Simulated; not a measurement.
# Ga, PBE: a self-consistent calculation at fixed positions

Program: an electronic-structure code (development build), plane waves with its own PAW datasets. The system is an isolated atom, molecule or cluster in a periodic box.

## Input

Lengths are in Å, energies in eV and positions fractional. Keys for the starting density, mixing and convergence are left out.

```yaml
crystal:
  lattice:
    - [7.995481, 0.0, 0.0]
    - [0.0, 6.698991, 0.0]
    - [0.0, 0.0, 8.174302]
  atoms:
    - { symbol: Ga, position: [0.215197, 0.969025, 0.116676] }
kpoints:
  mp_grid: { grid: [1, 1, 1], shift: [0.0, 0.0, 0.0] }
magnetization:
  spin_polarized: false
scf:
  occupations: { method: fermi_dirac }
  lower_state_search: "off"
hamiltonian:
  pseudopotentials: { kind: paw }
  xc: pbe
basis:
  ecutwfc: 420
```

## Result

- Free energy: -3780.3373 eV per cell, -3780.3373 eV per atom (its zero depends on the PAW datasets)
- Energy extrapolated to zero smearing: -3780.2085 eV per cell
- Valence electrons: 13
- k-points at the start of the run: 1
- Spin: not polarised

Electrons near each atom are the smooth valence density's integral over a sphere (radii in Å: Ga 1.40). The spheres may overlap, only waves up to 11 Å⁻¹ are summed, and the values aren't ionic charges.

| Atom | Electrons |
|---|---|
| Ga 1 | 11.49 |

Long-wave Fourier components of the smooth valence density, as its integral over the cell times exp(-iG·r), in electrons:

| h k l | d, Å | Re | Im |
|---|---|---|---|
| 0 0 1 | 8.174 | 9.00 | -8.10 |
| 1 0 0 | 7.995 | 2.62 | -11.8 |
| 0 1 0 | 6.699 | 11.6 | 2.29 |
| 1 0 1 | 5.716 | -5.59 | -9.89 |
| 1 0 -1 | 5.716 | 9.26 | -6.59 |
| 0 1 1 | 5.181 | 9.59 | -5.73 |
| 0 1 -1 | 5.181 | 6.70 | 8.94 |
| 1 1 0 | 5.135 | 4.48 | -10.2 |
| 1 -1 0 | 5.135 | 0.27 | -11.2 |
| 1 1 1 | 4.348 | -3.33 | -10.1 |
| 1 1 -1 | 4.348 | 9.65 | -4.36 |
| 1 -1 1 | 4.348 | -6.90 | -8.04 |
| 1 -1 -1 | 4.348 | 7.28 | -7.70 |
| 0 0 2 | 4.087 | 1.07 | -10.2 |

This state isn't known to be the ground state.
